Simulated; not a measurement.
# Ta2Cu2N4, r2SCAN: a self-consistent calculation at fixed positions

Program: an electronic-structure code (development build), plane waves with its own PAW datasets. The cell is a slab in vacuum. It was generated, and needn't be a real material.

## Input

Lengths are in Å, energies in eV and positions fractional. Keys for the starting density, mixing and convergence are left out.

```yaml
crystal:
  lattice:
    - [3.169423, 0.0, 0.0]
    - [-1.419344, 6.174952, 0.0]
    - [0.0, 0.0, 17.388105]
  atoms:
    - { symbol: Ta, position: [0.865938, 0.432701, 0.127867] }
    - { symbol: Ta, position: [0.351861, 0.364017, 0.275207] }
    - { symbol: Cu, position: [0.126658, 0.98326, 0.049308], spin: 0.32 }
    - { symbol: Cu, position: [0.573762, 0.902535, 0.205713], spin: -0.32 }
    - { symbol: "N", position: [0.303242, 0.325688, 0.063893] }
    - { symbol: "N", position: [0.751114, 0.246422, 0.227098] }
    - { symbol: "N", position: [0.948685, 0.633428, 0.030256] }
    - { symbol: "N", position: [0.43654, 0.546828, 0.188812] }
kpoints:
  mp_grid: { grid: [6, 3, 1], shift: [0.0, 0.0, 0.0] }
magnetization:
  spin_polarized: true
scf:
  occupations: { method: fermi_dirac, width: 0.0919 }
  lower_state_search: "off"
hamiltonian:
  pseudopotentials: { kind: paw }
  xc: r2scan
basis:
  ecutwfc: 500
```

## Result

- Free energy: -34684.5479 eV per cell, -4335.5685 eV per atom (its zero depends on the PAW datasets)
- Valence electrons: 84
- Spin: collinear
- Total spin moment of the cell: about 0.2 μB

Electrons near each atom are the smooth valence density's integral over a sphere (radii in Å: Ta 1.40, Cu 1.40, N 1.02). The spheres may overlap, only waves up to 11 Å⁻¹ are summed, and the values aren't ionic charges. The spin moments are the program's own, from other spheres that don't overlap.

| Atom | Electrons | Spin moment, μB |
|---|---|---|
| Ta 1 | 11.82 | -0.06 |
| Ta 2 | 11.92 | -0.20 |
| Cu 3 | 18.15 | 0.05 |
| Cu 4 | 18.13 | 0.00 |
| N 5 | 4.84 | 0.17 |
| N 6 | 5.26 | 0.01 |
| N 7 | 4.45 | 1.02 |
| N 8 | 5.22 | 0.03 |

Long-wave Fourier components of the smooth valence density, as the integral over the cell of the density times exp(-iG·r), in electrons:

| h k l | d, Å | Re | Im |
|---|---|---|---|
| 0 0 1 | 17.388 | 42.0 | -57.7 |
| 0 0 2 | 8.694 | -12.4 | -38.3 |
| 0 1 0 | 6.175 | 5.57 | -4.35 |
| 0 1 1 | 5.819 | 3.52 | 2.05 |
| 0 1 -1 | 5.819 | 13.2 | 2.24 |
| 0 0 3 | 5.796 | -6.16 | -0.66 |
| 0 1 2 | 5.034 | 9.55 | -1.07 |
| 0 1 -2 | 5.034 | 4.70 | 8.81 |
| 0 0 4 | 4.347 | 17.5 | -5.95 |
| 0 1 3 | 4.226 | 3.72 | -6.55 |
| 0 1 -3 | 4.226 | 3.61 | -2.15 |
| 0 1 4 | 3.555 | 1.49 | 0.83 |
| 0 1 -4 | 3.555 | 21.8 | 2.75 |
| 0 0 5 | 3.478 | 11.9 | -25.9 |

This state isn't known to be the ground state.
